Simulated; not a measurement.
# Pb2Sb2F2, r2SCAN: a self-consistent calculation at fixed positions

Program: an electronic-structure code (development build), plane waves with its own PAW datasets. The cell is a known structure type with other elements put in, at an estimated volume. It was generated, and needn't be a real material.

## Input

Lengths are in Å, energies in eV and positions fractional. Keys for the starting density, mixing and convergence are left out.

```yaml
crystal:
  lattice:
    - [4.117692, 0.0, 0.0]
    - [0.0, 4.117692, 0.0]
    - [0.0, 0.0, 7.476861]
  atoms:
    - { symbol: Pb, position: [0.0, 0.5, 0.195] }
    - { symbol: Pb, position: [0.5, 0.0, 0.805] }
    - { symbol: Sb, position: [0.0, 0.5, 0.65] }
    - { symbol: Sb, position: [0.5, 0.0, 0.35] }
    - { symbol: F, position: [0.5, 0.5, 0.0] }
    - { symbol: F, position: [0.0, 0.0, 0.0] }
kpoints:
  mp_grid: { grid: [5, 5, 3], shift: [0.5, 0.5, 0.5] }
magnetization:
  spin_polarized: false
scf:
  occupations: { method: fermi_dirac }
  lower_state_search: "off"
hamiltonian:
  pseudopotentials: { kind: paw }
  xc: r2scan
basis:
  ecutwfc: 500
```

## Result

- Free energy: -38458.7661 eV per cell, -6409.7943 eV per atom (its zero depends on the PAW datasets)
- Energy extrapolated to zero smearing: -38458.6901 eV per cell
- Valence electrons: 72
- k-points at the start of the run: 12
- Spin: not polarised

Electrons near each atom are the smooth valence density's integral over a sphere (radii in Å: Pb 1.40, Sb 1.40, F 0.96). The spheres may overlap, only waves up to 11 Å⁻¹ are summed, and the values aren't ionic charges.

| Atom | Electrons |
|---|---|
| Pb 1 | 11.91 |
| Pb 2 | 11.91 |
| Sb 3 | 13.00 |
| Sb 4 | 13.00 |
| F 5 | 6.72 |
| F 6 | 6.72 |

Long-wave Fourier components of the smooth valence density, as its integral over the cell times exp(-iG·r), in electrons:

| h k l | d, Å | Re | Im |
|---|---|---|---|
| 0 0 1 | 7.477 | 5.94 | 0.00 |
| 0 0 2 | 3.738 | -8.31 | 0.00 |
| 0 1 1 | 3.607 | 0.00 | 0.16 |
| 0 1 -1 | 3.607 | 0.00 | -0.16 |
| 1 0 1 | 3.607 | 0.00 | -0.16 |
| 1 0 -1 | 3.607 | 0.00 | 0.16 |
| 1 1 0 | 2.912 | -20.8 | 0.00 |
| 1 -1 0 | 2.912 | -20.8 | 0.00 |
| 0 1 2 | 2.768 | 0.00 | 24.4 |
| 0 1 -2 | 2.768 | 0.00 | -24.4 |
| 1 0 2 | 2.768 | 0.00 | -24.4 |
| 1 0 -2 | 2.768 | 0.00 | 24.4 |
| 1 1 1 | 2.713 | 15.4 | 0.00 |
| 1 1 -1 | 2.713 | 15.4 | 0.00 |

This state isn't known to be the ground state.
